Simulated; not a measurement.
# SbSn, PBE: a self-consistent calculation at fixed positions

Program: an electronic-structure code (development build), plane waves with its own PAW datasets. The cell is a known structure type with other elements put in, then strained and with its atoms displaced. It was generated, and needn't be a real material.

## Input

Lengths are in Å, energies in eV and positions fractional. Keys for the starting density, mixing and convergence are left out.

```yaml
crystal:
  lattice:
    - [-0.046425, 3.346634, 3.275437]
    - [3.336202, -0.038328, 3.26734]
    - [3.314197, 3.316532, -0.016324]
  atoms:
    - { symbol: Sb, position: [0.238275, 0.23607, 0.25349] }
    - { symbol: Sn, position: [0.96303, 0.001993, 0.05788] }
kpoints:
  mp_grid: { grid: [5, 5, 5], shift: [0.0, 0.5, 0.5] }
magnetization:
  spin_polarized: false
scf:
  occupations: { method: fermi_dirac }
  lower_state_search: "off"
hamiltonian:
  pseudopotentials: { kind: paw }
  xc: pbe
basis:
  ecutwfc: 420
```

## Result

- Free energy: -12508.0847 eV per cell, -6254.0424 eV per atom (its zero depends on the PAW datasets)
- Energy extrapolated to zero smearing: -12508.0623 eV per cell
- Valence electrons: 29
- k-points at the start of the run: 63
- Spin: not polarised

Electrons near each atom are the smooth valence density's integral over a sphere (radii in Å: Sb 1.40, Sn 1.40). The spheres may overlap, only waves up to 11 Å⁻¹ are summed, and the values aren't ionic charges.

| Atom | Electrons |
|---|---|
| Sb 1 | 13.15 |
| Sn 2 | 12.25 |

Long-wave Fourier components of the smooth valence density, as its integral over the cell times exp(-iG·r), in electrons:

| h k l | d, Å | Re | Im |
|---|---|---|---|
| 1 0 0 | 3.872 | 10.3 | -8.37 |
| 0 1 0 | 3.860 | 10.7 | -10.7 |
| 0 0 1 | 3.827 | 8.85 | -14.0 |
| 1 1 1 | 3.802 | 8.12 | 9.07 |
| 1 0 1 | 3.350 | -0.84 | -1.65 |
| 0 1 1 | 3.348 | -1.38 | -3.88 |
| 1 1 0 | 3.280 | -0.85 | 0.38 |
| 1 -1 0 | 2.393 | 13.5 | 1.48 |
| 1 0 -1 | 2.352 | 12.3 | 4.26 |
| 0 1 -1 | 2.347 | 13.0 | 2.97 |
| 1 1 2 | 2.344 | 12.5 | -2.28 |
| 2 1 1 | 2.341 | 13.2 | 2.04 |
| 1 2 1 | 2.334 | 13.0 | 0.58 |
| 1 -1 -1 | 2.030 | 4.31 | 8.96 |

This state isn't known to be the ground state.
